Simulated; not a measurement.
# ScSnNi2, a composed functional: a self-consistent calculation at fixed positions

Program: an electronic-structure code (development build), plane waves with its own PAW datasets. The cell is a known structure type with other elements put in, at an estimated volume. It was generated, and needn't be a real material.

## Input

Lengths are in Å, energies in eV and positions fractional. Keys for the starting density, mixing and convergence are left out.

```yaml
crystal:
  lattice:
    - [0.0, 3.101125, 3.101125]
    - [3.101125, 0.0, 3.101125]
    - [3.101125, 3.101125, 0.0]
  atoms:
    - { symbol: Sc, position: [0.5, 0.5, 0.5] }
    - { symbol: Sn, position: [0.0, 0.0, 0.0] }
    - { symbol: Ni, position: [0.25, 0.25, 0.25] }
    - { symbol: Ni, position: [0.75, 0.75, 0.75] }
kpoints:
  mp_grid: { grid: [3, 3, 3], shift: [0, 0, 0] }
magnetization:
  spin_polarized: false
scf:
  occupations: { method: cold, width: 0.1897 }
hamiltonian:
  pseudopotentials: { kind: paw }
  xc:
    exchange: pbe
    correlation: pbe
    exx: { coeff: 0.471, omega: 0.203 }
basis:
  ecutwfc: 420
```

## Result

The hybrid ran on the mesh above. Its free energy and density were then corrected to a 5×5×5 mesh, by adding the change that a PBE run showed between the two meshes.

- Free energy: -19843.0974 eV per cell, -4960.7744 eV per atom (its zero depends on the PAW datasets)
- Valence electrons: 61
- k-points at the start of the run: 4
- Spin: not polarised

Electrons near each atom are the smooth valence density's integral over a sphere (radii in Å: Sc 1.40, Sn 1.40, Ni 1.38). The spheres may overlap, only waves up to 11 Å⁻¹ are summed, and the values aren't ionic charges.

| Atom | Electrons |
|---|---|
| Sc 1 | 9.46 |
| Sn 2 | 12.39 |
| Ni 3 | 17.92 |
| Ni 4 | 17.92 |

Long-wave Fourier components of the smooth valence density, as its integral over the cell times exp(-iG·r), in electrons:

| h k l | d, Å | Re | Im |
|---|---|---|---|
| 0 0 1 | 3.581 | 2.24 | 0.00 |
| 0 1 0 | 3.581 | 2.24 | 0.00 |
| 1 0 0 | 3.581 | 2.24 | 0.00 |
| 1 1 1 | 3.581 | 2.24 | 0.00 |
| 0 1 1 | 3.101 | -13.2 | 0.00 |
| 1 0 1 | 3.101 | -13.2 | 0.00 |
| 1 1 0 | 3.101 | -13.2 | 0.00 |
| 0 1 -1 | 2.193 | 33.1 | 0.00 |
| 1 0 -1 | 2.193 | 33.1 | 0.00 |
| 1 1 2 | 2.193 | 33.1 | 0.00 |
| 1 2 1 | 2.193 | 33.1 | 0.00 |
| 1 -1 0 | 2.193 | 33.1 | 0.00 |
| 2 1 1 | 2.193 | 33.1 | 0.00 |
| 0 1 2 | 1.870 | 1.11 | 0.00 |

This state isn't known to be the ground state.
